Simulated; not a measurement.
# In2Br6, PBE: a self-consistent calculation at fixed positions

Program: an electronic-structure code (development build), plane waves with its own PAW datasets. The cell is disordered. It was generated, and needn't be a real material.

## Input

Lengths are in Å, energies in eV and positions fractional. Keys for the starting density, mixing and convergence are left out.

```yaml
crystal:
  lattice:
    - [5.460208, -0.395948, 0.739777]
    - [0.295886, 6.564929, -0.213867]
    - [0.730106, 0.38748, 6.916244]
  atoms:
    - { symbol: In, position: [0.883973, 0.792133, 0.68821] }
    - { symbol: In, position: [0.49255, 0.440592, 0.498504] }
    - { symbol: Br, position: [0.325869, 0.670996, 0.876158] }
    - { symbol: Br, position: [0.168748, 0.196152, 0.904238] }
    - { symbol: Br, position: [0.121642, 0.631694, 0.288331] }
    - { symbol: Br, position: [0.695065, 0.737323, 0.128906] }
    - { symbol: Br, position: [0.41697, 0.970469, 0.447851] }
    - { symbol: Br, position: [0.969231, 0.223009, 0.49147] }
kpoints:
  mp_grid: { grid: [4, 3, 3], shift: [0.5, 0.5, 0.5] }
magnetization:
  spin_polarized: false
scf:
  occupations: { method: fermi_dirac }
  lower_state_search: "off"
hamiltonian:
  pseudopotentials: { kind: paw }
  xc: pbe
basis:
  ecutwfc: 420
```

## Result

- Free energy: -27894.9724 eV per cell, -3486.8715 eV per atom (its zero depends on the PAW datasets)
- Energy extrapolated to zero smearing: -27894.8392 eV per cell
- Valence electrons: 68
- k-points at the start of the run: 18
- Spin: not polarised

Electrons near each atom are the smooth valence density's integral over a sphere (radii in Å: In 1.40, Br 1.40). The spheres may overlap, only waves up to 11 Å⁻¹ are summed, and the values aren't ionic charges.

| Atom | Electrons |
|---|---|
| In 1 | 11.16 |
| In 2 | 11.16 |
| Br 3 | 5.95 |
| Br 4 | 5.92 |
| Br 5 | 5.97 |
| Br 6 | 5.95 |
| Br 7 | 5.97 |
| Br 8 | 5.95 |

Long-wave Fourier components of the smooth valence density, as the integral over the cell of the density times exp(-iG·r), in electrons:

| h k l | d, Å | Re | Im |
|---|---|---|---|
| 0 0 1 | 6.770 | -15.2 | 5.68 |
| 0 1 0 | 6.567 | -5.90 | 11.6 |
| 1 0 0 | 5.369 | 0.17 | -3.18 |
| 0 1 1 | 4.802 | 0.89 | 9.28 |
| 1 0 1 | 4.786 | 3.49 | 2.28 |
| 0 1 -1 | 4.631 | 5.46 | 1.84 |
| 1 -1 0 | 4.239 | 14.3 | 0.14 |
| 1 1 0 | 4.079 | 0.16 | 4.47 |
| 1 -1 1 | 3.885 | -0.07 | 15.6 |
| 1 1 1 | 3.851 | -11.2 | -4.03 |
| 1 0 -1 | 3.797 | 5.95 | -7.94 |
| 0 0 2 | 3.385 | 6.60 | 1.71 |
| 1 -1 -1 | 3.357 | -4.67 | -3.69 |
| 0 2 0 | 3.284 | -8.98 | 0.97 |

This state isn't known to be the ground state.
